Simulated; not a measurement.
# F6CdPtHg, PBE: a self-consistent calculation at fixed positions

Program: an electronic-structure code (development build), plane waves with its own PAW datasets. The cell is a crystal's, with a point defect. It was generated, and needn't be a real material.

## Input

Lengths are in Å, energies in eV and positions fractional. Keys for the starting density, mixing and convergence are left out.

```yaml
crystal:
  lattice:
    - [5.611906, -0.007721, 0.004106]
    - [-2.812639, 4.866926, 0.012524]
    - [-2.804271, 1.640912, 5.365382]
  atoms:
    - { symbol: F, position: [0.255316, 0.095235, 0.794848] }
    - { symbol: F, position: [0.917191, 0.381186, 0.775134] }
    - { symbol: F, position: [0.630316, 0.736088, 0.803591] }
    - { symbol: F, position: [0.755121, 0.912121, 0.211218] }
    - { symbol: F, position: [0.084737, 0.61035, 0.213251] }
    - { symbol: F, position: [0.361016, 0.249742, 0.205422] }
    - { symbol: Cd, position: [0.498688, 0.502418, 0.496569] }
    - { symbol: Pt, position: [0.992795, 0.997993, 0.00183] }
    - { symbol: Hg, position: [0.678883, 0.322081, 0.074234] }
kpoints:
  mp_grid: { grid: [4, 4, 4], shift: [0.5, 0.5, 0.0] }
magnetization:
  spin_polarized: false
scf:
  occupations: { method: fermi_dirac }
hamiltonian:
  pseudopotentials: { kind: paw }
  xc: pbe
total_charge: -2
basis:
  ecutwfc: 420
```

## Result

- Free energy: -39418.6152 eV per cell, -4379.8461 eV per atom (its zero depends on the PAW datasets)
- Energy extrapolated to zero smearing: -39418.5333 eV per cell
- Valence electrons: 102
- k-points at the start of the run: 32
- Spin: not polarised

Electrons near each atom are the smooth valence density's integral over a sphere (radii in Å: F 0.96, Cd 1.40, Pt 1.40, Hg 1.40). The spheres may overlap, only waves up to 11 Å⁻¹ are summed, and the values aren't ionic charges.

| Atom | Electrons |
|---|---|
| F 1 | 6.72 |
| F 2 | 6.71 |
| F 3 | 6.74 |
| F 4 | 6.75 |
| F 5 | 6.75 |
| F 6 | 6.77 |
| Cd 7 | 18.71 |
| Pt 8 | 17.28 |
| Hg 9 | 18.86 |

Long-wave Fourier components of the smooth valence density, as its integral over the cell times exp(-iG·r), in electrons:

| h k l | d, Å | Re | Im |
|---|---|---|---|
| 0 0 1 | 5.362 | 22.8 | -8.16 |
| 1 -1 -1 | 4.660 | -3.52 | -15.1 |
| 1 0 0 | 4.653 | -6.67 | 14.8 |
| 0 1 0 | 4.647 | -8.82 | -14.6 |
| 0 1 1 | 4.173 | 20.8 | -9.43 |
| 1 -1 0 | 4.161 | 24.0 | -11.1 |
| 1 0 -1 | 4.149 | 19.8 | 10.1 |
| 1 0 1 | 3.104 | 22.1 | 13.0 |
| 1 -1 -2 | 3.103 | 26.2 | -13.6 |
| 0 1 -1 | 3.090 | 23.2 | -12.2 |
| 1 -2 -1 | 2.811 | 19.9 | 4.17 |
| 2 -1 -1 | 2.806 | 20.0 | 4.45 |
| 1 1 0 | 2.804 | 18.3 | 0.10 |
| 0 1 2 | 2.691 | -14.4 | -1.24 |

This state isn't known to be the ground state.
